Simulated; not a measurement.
# Se2Cu2Fe3Au3, PBE: a self-consistent calculation at fixed positions

Program: an electronic-structure code (development build), plane waves with its own PAW datasets. The cell is a stack of two films. It was generated, and needn't be a real material.

## Input

Lengths are in Å, energies in eV and positions fractional. Keys for the starting density, mixing and convergence are left out.

```yaml
crystal:
  lattice:
    - [3.278064, 0.043367, 0.021431]
    - [-0.037868, -3.047749, -0.011139]
    - [0.098931, 0.058887, 16.040566]
  atoms:
    - { symbol: Se, position: [0.312634, 0.430769, 0.342071] }
    - { symbol: Cu, position: [0.817567, 0.47168, 0.234752] }
    - { symbol: Cu, position: [0.323249, 0.960383, 0.200264] }
    - { symbol: Se, position: [0.813649, 0.936489, 0.099314] }
    - { symbol: Fe, position: [0.108939, 0.798069, 0.573527] }
    - { symbol: Fe, position: [0.087526, 0.754312, 0.750743] }
    - { symbol: Fe, position: [0.093915, 0.750903, 0.93493] }
    - { symbol: Au, position: [0.58784, 0.255743, 0.482776] }
    - { symbol: Au, position: [0.593214, 0.253383, 0.660546] }
    - { symbol: Au, position: [0.607692, 0.243846, 0.844098] }
kpoints:
  mp_grid: { grid: [6, 6, 2], shift: [0.5, 0.5, 0.0] }
magnetization:
  spin_polarized: false
scf:
  occupations: { method: fermi_dirac }
  lower_state_search: "off"
hamiltonian:
  pseudopotentials: { kind: paw }
  xc: pbe
basis:
  ecutwfc: 420
```

## Result

- Free energy: -77071.4718 eV per cell, -7707.1472 eV per atom (its zero depends on the PAW datasets)
- Energy extrapolated to zero smearing: -77071.1713 eV per cell
- Valence electrons: 175
- k-points at the start of the run: 36
- Spin: not polarised

Electrons near each atom are the smooth valence density's integral over a sphere (radii in Å: Se 1.40, Cu 1.40, Fe 1.40, Au 1.40). The spheres may overlap, only waves up to 11 Å⁻¹ are summed, and the values aren't ionic charges.

| Atom | Electrons |
|---|---|
| Se 1 | 15.08 |
| Cu 2 | 19.12 |
| Cu 3 | 19.20 |
| Se 4 | 15.07 |
| Fe 5 | 15.69 |
| Fe 6 | 15.62 |
| Fe 7 | 15.26 |
| Au 8 | 17.95 |
| Au 9 | 18.06 |
| Au 10 | 17.97 |

Long-wave Fourier components of the smooth valence density, as its integral over the cell times exp(-iG·r), in electrons:

| h k l | d, Å | Re | Im |
|---|---|---|---|
| 0 0 1 | 16.039 | -5.91 | -0.61 |
| 0 0 2 | 8.020 | -26.6 | -11.3 |
| 0 0 3 | 5.346 | -22.3 | 24.3 |
| 0 0 4 | 4.010 | 3.86 | 11.8 |
| 1 0 0 | 3.277 | -1.94 | 1.12 |
| 1 0 1 | 3.219 | 14.7 | 9.99 |
| 0 0 5 | 3.208 | -1.84 | -1.77 |
| 1 0 -1 | 3.203 | 17.0 | 2.39 |
| 1 0 2 | 3.047 | 12.6 | -4.55 |
| 0 1 0 | 3.047 | 3.56 | -0.85 |
| 1 0 -2 | 3.020 | -7.85 | 9.47 |
| 0 1 -1 | 2.997 | 17.2 | 13.5 |
| 0 1 1 | 2.990 | 11.2 | 24.0 |
| 0 1 -2 | 2.855 | -1.63 | 28.9 |

This state isn't known to be the ground state.
